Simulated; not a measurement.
# N2SbTh2, BLYP: a self-consistent calculation at fixed positions

Program: an electronic-structure code (development build), plane waves with its own PAW datasets. The cell is strained, with displaced atoms. It was generated, and needn't be a real material.

## Input

Lengths are in Å, energies in eV and positions fractional. Keys for the starting density, mixing and convergence are left out.

```yaml
crystal:
  lattice:
    - [-0.001992, 4.077057, -0.004315]
    - [3.968152, -0.001992, 0.021245]
    - [1.947479, 2.044763, -6.705103]
  atoms:
    - { symbol: "N", position: [0.217413, 0.779791, 0.506462] }
    - { symbol: "N", position: [0.755021, 0.28992, 0.503833] }
    - { symbol: Sb, position: [0.954232, 0.007809, 0.008566] }
    - { symbol: Th, position: [0.385491, 0.337936, 0.311469] }
    - { symbol: Th, position: [0.696405, 0.660921, 0.666206] }
kpoints:
  mp_grid: { grid: [5, 5, 3], shift: [0.0, 0.0, 0.0] }
magnetization:
  spin_polarized: false
scf:
  occupations: { method: fermi_dirac, width: 0.0323 }
  lower_state_search: "off"
hamiltonian:
  pseudopotentials: { kind: paw }
  xc: blyp
basis:
  ecutwfc: 420
```

## Result

- Free energy: -33809.7789 eV per cell, -6761.9558 eV per atom (its zero depends on the PAW datasets)
- Energy extrapolated to zero smearing: -33809.7722 eV per cell
- Valence electrons: 49
- k-points at the start of the run: 38
- Spin: not polarised

Electrons near each atom are the smooth valence density's integral over a sphere (radii in Å: N 1.02, Sb 1.40, Th 1.40). The spheres may overlap, only waves up to 11 Å⁻¹ are summed, and the values aren't ionic charges.

| Atom | Electrons |
|---|---|
| N 1 | 5.09 |
| N 2 | 5.10 |
| Sb 3 | 13.19 |
| Th 4 | 8.69 |
| Th 5 | 8.96 |

Long-wave Fourier components of the smooth valence density, as its integral over the cell times exp(-iG·r), in electrons:

| h k l | d, Å | Re | Im |
|---|---|---|---|
| 0 0 1 | 6.713 | -4.46 | -0.95 |
| 1 0 1 | 3.904 | 3.83 | 3.55 |
| 1 0 0 | 3.899 | 4.96 | 4.91 |
| 0 1 0 | 3.816 | 4.33 | -0.46 |
| 0 1 1 | 3.794 | 4.74 | -1.64 |
| 0 0 2 | 3.357 | 11.6 | -2.40 |
| 1 0 2 | 3.017 | 17.4 | 0.69 |
| 1 0 -1 | 3.011 | 14.9 | 0.40 |
| 0 1 -1 | 2.985 | 16.9 | -0.50 |
| 0 1 2 | 2.954 | 16.0 | -0.28 |
| 1 -1 0 | 2.845 | 8.25 | -1.09 |
| 1 1 1 | 2.842 | 8.51 | 1.40 |
| 1 -1 1 | 2.628 | 10.9 | 4.50 |
| 1 1 0 | 2.623 | 11.5 | 1.58 |

This state isn't known to be the ground state.
